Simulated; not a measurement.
# CH4, PBE: a self-consistent calculation at fixed positions

Program: an electronic-structure code (development build), plane waves with its own PAW datasets. The system is an isolated atom, molecule or cluster in a periodic box.

## Input

Lengths are in Å, energies in eV and positions fractional. Keys for the starting density, mixing and convergence are left out.

```yaml
crystal:
  lattice:
    - [11.994061, 0.0, 0.0]
    - [0.0, 11.748406, 0.0]
    - [0.0, 0.0, 11.723316]
  atoms:
    - { symbol: C, position: [0.508520611, 0.513257184, 0.520335468] }
    - { symbol: H, position: [0.57541698, 0.566539131, 0.531760552] }
    - { symbol: H, position: [0.498924777, 0.48995647, 0.434388583] }
    - { symbol: H, position: [0.42458302, 0.555989386, 0.545534302] }
    - { symbol: H, position: [0.511652613, 0.433460869, 0.565611417] }
kpoints:
  mp_grid: { grid: [1, 1, 1], shift: [0.0, 0.0, 0.0] }
magnetization:
  spin_polarized: false
scf:
  occupations: { method: fermi_dirac, width: 0.0449 }
  lower_state_search: "off"
hamiltonian:
  pseudopotentials: { kind: paw }
  xc: pbe
basis:
  ecutwfc: 420
```

## Result

- Free energy: -315.4766 eV per cell, -63.0953 eV per atom (its zero depends on the PAW datasets)
- Energy extrapolated to zero smearing: -315.4766 eV per cell
- Valence electrons: 8
- k-points at the start of the run: 1
- Spin: not polarised

Electrons near each atom are the smooth valence density's integral over a sphere (radii in Å: C 1.06, H 0.66). The spheres may overlap, only waves up to 11 Å⁻¹ are summed, and the values aren't ionic charges.

| Atom | Electrons |
|---|---|
| C 1 | 4.65 |
| H 2 | 0.95 |
| H 3 | 0.92 |
| H 4 | 0.79 |
| H 5 | 0.89 |

Long-wave Fourier components of the smooth valence density, as its integral over the cell times exp(-iG·r), in electrons:

| h k l | d, Å | Re | Im |
|---|---|---|---|
| 1 0 0 | 11.994 | -7.55 | 0.27 |
| 0 1 0 | 11.748 | -7.52 | 0.60 |
| 0 0 1 | 11.723 | -7.50 | 0.96 |
| 1 1 0 | 8.393 | 7.09 | -0.76 |
| 1 -1 0 | 8.393 | 7.11 | 0.27 |
| 1 0 1 | 8.384 | 7.05 | -1.15 |
| 1 0 -1 | 8.384 | 7.09 | 0.62 |
| 0 1 1 | 8.299 | 6.97 | -1.46 |
| 0 1 -1 | 8.299 | 7.12 | 0.28 |
| 1 1 1 | 6.824 | -6.57 | 1.57 |
| 1 1 -1 | 6.824 | -6.72 | -0.07 |
| 1 -1 1 | 6.824 | -6.71 | 0.52 |
| 1 -1 -1 | 6.824 | -6.63 | -1.05 |
| 2 0 0 | 5.997 | 6.34 | -0.49 |

This state isn't known to be the ground state.
